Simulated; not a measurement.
# F3Mg2, r2SCAN: a self-consistent calculation at fixed positions

Program: an electronic-structure code (development build), plane waves with its own PAW datasets. The cell is a crystal's, with a point defect. It was generated, and needn't be a real material.

## Input

Lengths are in Å, energies in eV and positions fractional. Keys for the starting density, mixing and convergence are left out.

```yaml
crystal:
  lattice:
    - [4.595848, 0.037653, 0.040423]
    - [0.037653, 4.774221, -0.003818]
    - [0.026712, -0.002523, 3.120612]
  atoms:
    - { symbol: F, position: [0.190882, 0.814705, 0.490528] }
    - { symbol: F, position: [0.727695, 0.70916, 0.02128] }
    - { symbol: F, position: [0.820356, 0.194876, 0.548175] }
    - { symbol: Mg, position: [0.002319, 0.017191, 0.022944] }
    - { symbol: Mg, position: [0.505314, 0.515508, 0.490999] }
kpoints:
  mp_grid: { grid: [4, 4, 6], shift: [0.0, 0.0, 0.5] }
magnetization:
  spin_polarized: false
scf:
  occupations: { method: gaussian, width: 0.124 }
  lower_state_search: "off"
hamiltonian:
  pseudopotentials: { kind: paw }
  xc: r2scan
basis:
  ecutwfc: 500
```

## Result

- Free energy: -6289.0347 eV per cell, -1257.8069 eV per atom (its zero depends on the PAW datasets)
- Energy extrapolated to zero smearing: -6289.0309 eV per cell
- Valence electrons: 41
- k-points at the start of the run: 48
- Spin: not polarised

Electrons near each atom are the smooth valence density's integral over a sphere (radii in Å: F 0.96, Mg 1.40). The spheres may overlap, only waves up to 11 Å⁻¹ are summed, and the values aren't ionic charges.

| Atom | Electrons |
|---|---|
| F 1 | 6.79 |
| F 2 | 6.79 |
| F 3 | 6.80 |
| Mg 4 | 9.74 |
| Mg 5 | 9.18 |

Long-wave Fourier components of the smooth valence density, as its integral over the cell times exp(-iG·r), in electrons:

| h k l | d, Å | Re | Im |
|---|---|---|---|
| 0 1 0 | 4.774 | 3.08 | 5.94 |
| 1 0 0 | 4.595 | 4.16 | 6.23 |
| 1 1 0 | 3.337 | 20.7 | -4.78 |
| 1 -1 0 | 3.284 | 12.2 | 0.52 |
| 0 0 1 | 3.120 | -5.50 | -0.85 |
| 0 1 -1 | 2.614 | 5.85 | 3.45 |
| 0 1 1 | 2.610 | 10.5 | 3.44 |
| 1 0 1 | 2.602 | 7.56 | 5.10 |
| 1 0 -1 | 2.561 | 9.49 | 4.92 |
| 0 2 0 | 2.387 | 1.41 | -4.49 |
| 2 0 0 | 2.297 | 1.79 | -1.38 |
| 1 1 1 | 2.292 | -13.5 | -0.68 |
| 1 -1 1 | 2.278 | 9.68 | -2.87 |
| 1 1 -1 | 2.267 | -12.8 | -1.49 |

This state isn't known to be the ground state.
